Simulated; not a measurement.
# OsBaGeH, PBE: a self-consistent calculation at fixed positions

Program: an electronic-structure code (development build), plane waves with its own PAW datasets. The cell is a known structure type with other elements put in, then strained and with its atoms displaced. It was generated, and needn't be a real material.

## Input

Lengths are in Å, energies in eV and positions fractional. Keys for the starting density, mixing and convergence are left out.

```yaml
crystal:
  lattice:
    - [2.17478, 3.762792, 0.018117]
    - [-2.194283, 3.774052, 0.014155]
    - [0.004771, 0.022434, 5.289922]
  atoms:
    - { symbol: Os, position: [0.664398, 0.664287, 0.552845] }
    - { symbol: Ba, position: [0.020196, 0.001488, 0.002939] }
    - { symbol: Ge, position: [0.342986, 0.317838, 0.450818] }
    - { symbol: H, position: [0.671929, 0.654841, 0.886155] }
kpoints:
  mp_grid: { grid: [5, 5, 4], shift: [0.0, 0.0, 0.0] }
magnetization:
  spin_polarized: false
scf:
  occupations: { method: fermi_dirac }
  lower_state_search: "off"
hamiltonian:
  pseudopotentials: { kind: paw }
  xc: pbe
basis:
  ecutwfc: 420
```

## Result

- Free energy: -21645.1894 eV per cell, -5411.2973 eV per atom (its zero depends on the PAW datasets)
- Energy extrapolated to zero smearing: -21645.1395 eV per cell
- Valence electrons: 41
- k-points at the start of the run: 51
- Spin: not polarised

Electrons near each atom are the smooth valence density's integral over a sphere (radii in Å: Os 1.40, Ba 1.40, Ge 1.40, H 0.66). The spheres may overlap, only waves up to 11 Å⁻¹ are summed, and the values aren't ionic charges.

| Atom | Electrons |
|---|---|
| Os 1 | 14.74 |
| Ba 2 | 7.38 |
| Ge 3 | 12.98 |
| H 4 | 0.69 |

Long-wave Fourier components of the smooth valence density, as its integral over the cell times exp(-iG·r), in electrons:

| h k l | d, Å | Re | Im |
|---|---|---|---|
| 0 0 1 | 5.290 | -16.8 | 1.09 |
| 0 1 0 | 3.788 | -5.72 | 0.30 |
| 1 0 0 | 3.771 | -7.19 | 0.59 |
| 1 1 0 | 3.768 | -6.54 | -1.97 |
| 0 1 1 | 3.084 | 5.94 | 0.72 |
| 1 1 1 | 3.082 | 18.1 | -1.32 |
| 1 0 1 | 3.079 | 7.44 | 0.08 |
| 0 1 -1 | 3.076 | 17.4 | 2.07 |
| 1 0 -1 | 3.062 | 18.4 | 0.53 |
| 1 1 -1 | 3.057 | 6.76 | -1.03 |
| 0 0 2 | 2.645 | 16.0 | 0.90 |
| 1 -1 0 | 2.184 | 15.5 | -1.45 |
| 1 2 0 | 2.183 | 15.5 | 1.15 |
| 1 1 2 | 2.174 | -10.7 | 0.06 |

This state isn't known to be the ground state.
